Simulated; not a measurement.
# S4HgIn2, r2SCAN: a self-consistent calculation at fixed positions

Program: an electronic-structure code (development build), plane waves with its own PAW datasets. The cell is a known structure type with other elements put in, then strained and with its atoms displaced. It was generated, and needn't be a real material.

## Input

Lengths are in Å, energies in eV and positions fractional. Keys for the starting density, mixing and convergence are left out.

```yaml
crystal:
  lattice:
    - [-0.013747, 5.722849, -0.01131]
    - [5.711374, -0.013747, 0.05605]
    - [2.791441, 2.866128, -5.803289]
  atoms:
    - { symbol: S, position: [0.357235, 0.410402, 0.7298] }
    - { symbol: S, position: [0.58329, 0.096489, 0.272188] }
    - { symbol: S, position: [0.90833, 0.871278, 0.726148] }
    - { symbol: S, position: [0.156554, 0.638865, 0.258521] }
    - { symbol: Hg, position: [0.005297, 0.003406, 0.99902] }
    - { symbol: In, position: [0.746237, 0.248604, 0.493283] }
    - { symbol: In, position: [0.498592, 0.503216, 0.006396] }
kpoints:
  mp_grid: { grid: [4, 4, 3], shift: [0.5, 0.0, 0.0] }
magnetization:
  spin_polarized: false
scf:
  occupations: { method: cold, width: 0.0143 }
  lower_state_search: "off"
hamiltonian:
  pseudopotentials: { kind: paw }
  xc: r2scan
basis:
  ecutwfc: 500
```

## Result

- Free energy: -28678.5633 eV per cell, -4096.9376 eV per atom (its zero depends on the PAW datasets)
- Energy extrapolated to zero smearing: -28678.5633 eV per cell
- Valence electrons: 70
- k-points at the start of the run: 24
- Spin: not polarised

Electrons near each atom are the smooth valence density's integral over a sphere (radii in Å: S 1.32, Hg 1.40, In 1.40). The spheres may overlap, only waves up to 11 Å⁻¹ are summed, and the values aren't ionic charges.

| Atom | Electrons |
|---|---|
| S 1 | 5.24 |
| S 2 | 5.26 |
| S 3 | 5.24 |
| S 4 | 5.27 |
| Hg 5 | 18.57 |
| In 6 | 11.33 |
| In 7 | 11.41 |

Long-wave Fourier components of the smooth valence density, as the integral over the cell of the density times exp(-iG·r), in electrons:

| h k l | d, Å | Re | Im |
|---|---|---|---|
| 0 0 1 | 5.825 | 15.0 | -0.79 |
| 0 1 0 | 5.168 | 6.58 | -8.68 |
| 1 0 1 | 5.144 | 6.79 | -8.07 |
| 1 0 0 | 5.129 | 5.67 | 7.00 |
| 0 1 1 | 5.088 | 5.57 | 9.10 |
| 1 -1 0 | 4.052 | 14.8 | 0.44 |
| 1 1 1 | 4.033 | 14.7 | -1.96 |
| 1 -1 1 | 3.353 | 29.5 | 12.5 |
| 1 1 0 | 3.333 | 30.3 | 11.4 |
| 1 -1 -1 | 3.300 | 29.6 | -11.8 |
| 1 1 2 | 3.299 | 29.6 | -12.3 |
| 0 1 -1 | 3.241 | 5.31 | 8.30 |
| 1 0 2 | 3.219 | 4.44 | 8.95 |
| 1 0 -1 | 3.208 | 5.56 | -10.2 |

This state isn't known to be the ground state.
